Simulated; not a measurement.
# H6Tm2, PBE +U: a self-consistent calculation at fixed positions

Program: an electronic-structure code (development build), plane waves with its own PAW datasets. The cell is a known structure type with other elements put in, at an estimated volume. It was generated, and needn't be a real material.

## Input

Lengths are in Å, energies in eV and positions fractional. Keys for the starting density, mixing and convergence are left out.

```yaml
crystal:
  lattice:
    - [2.33694544, -4.5161469, 0.0]
    - [2.33694544, -1.65342851, -4.20259144]
    - [5.5321915, 0.0, 0.0]
  atoms:
    - { symbol: H, position: [0.38, 0.75, 0.75] }
    - { symbol: H, position: [0.12, 0.38, 0.75] }
    - { symbol: H, position: [0.75, 0.12, 0.75] }
    - { symbol: H, position: [0.62, 0.25, 0.25] }
    - { symbol: H, position: [0.88, 0.62, 0.25] }
    - { symbol: H, position: [0.25, 0.88, 0.25] }
    - { symbol: Tm, position: [0.0, 0.0, 0.0] }
    - { symbol: Tm, position: [0.5, 0.5, 0.5] }
kpoints:
  mp_grid: { grid: [4, 4, 4], shift: [0.0, 0.0, 0.0] }
magnetization:
  spin_polarized: true
scf:
  occupations: { method: methfessel_paxton, width: 0.2414 }
hamiltonian:
  pseudopotentials: { kind: paw }
  xc: pbe
  hubbard:
    projectors: all-electron-ortho-atomic
    sites: [{ species: Tm, l: f, u_eff: 5.8 }]
basis:
  ecutwfc: 420
```

## Result

- Free energy: -25917.0176 eV per cell, -3239.6272 eV per atom (its zero depends on the PAW datasets)
- Energy extrapolated to zero smearing: -25917.0177 eV per cell
- Valence electrons: 52
- k-points at the start of the run: 36 (the crystal's symmetry wasn't imposed)
- Spin: collinear
- Total spin moment of the cell: about 0.0 μB

Electrons near each atom are the smooth valence density's integral over a sphere (radii in Å: H 0.66, Tm 1.40). The spheres may overlap, only waves up to 11 Å⁻¹ are summed, and the values aren't ionic charges. The spin moments are the program's own, from other spheres that don't overlap.

| Atom | Electrons | Spin moment, μB |
|---|---|---|
| H 1 | 0.73 | 0.00 |
| H 2 | 0.73 | 0.00 |
| H 3 | 0.73 | 0.00 |
| H 4 | 0.73 | 0.00 |
| H 5 | 0.73 | 0.00 |
| H 6 | 0.73 | 0.00 |
| Tm 7 | 20.79 | -1.92 |
| Tm 8 | 20.79 | 1.92 |

Long-wave Fourier components of the smooth valence density, as its integral over the cell times exp(-iG·r), in electrons:

| h k l | d, Å | Re | Im |
|---|---|---|---|
| 1 1 0 | 3.732 | 35.4 | 0.00 |
| 0 1 1 | 3.732 | 35.4 | 0.00 |
| 1 0 1 | 3.732 | 35.4 | 0.00 |
| 0 1 -1 | 2.748 | 28.9 | 0.00 |
| 1 0 -1 | 2.748 | 29.0 | 0.00 |
| 1 1 2 | 2.748 | 29.0 | 0.00 |
| 1 -1 0 | 2.542 | 26.1 | 0.00 |
| 1 2 1 | 2.542 | 26.1 | 0.00 |
| 2 1 1 | 2.542 | 26.1 | 0.00 |
| 0 0 2 | 2.345 | 22.4 | 0.00 |
| 1 2 0 | 2.235 | 3.10 | 0.00 |
| 1 -1 1 | 2.235 | -3.10 | 0.00 |
| 1 -1 -1 | 2.235 | 3.10 | 0.00 |
| 2 1 0 | 2.235 | -3.12 | 0.00 |

This state isn't known to be the ground state. An open f shell has many self-consistent states, and a run often ends in a higher one.
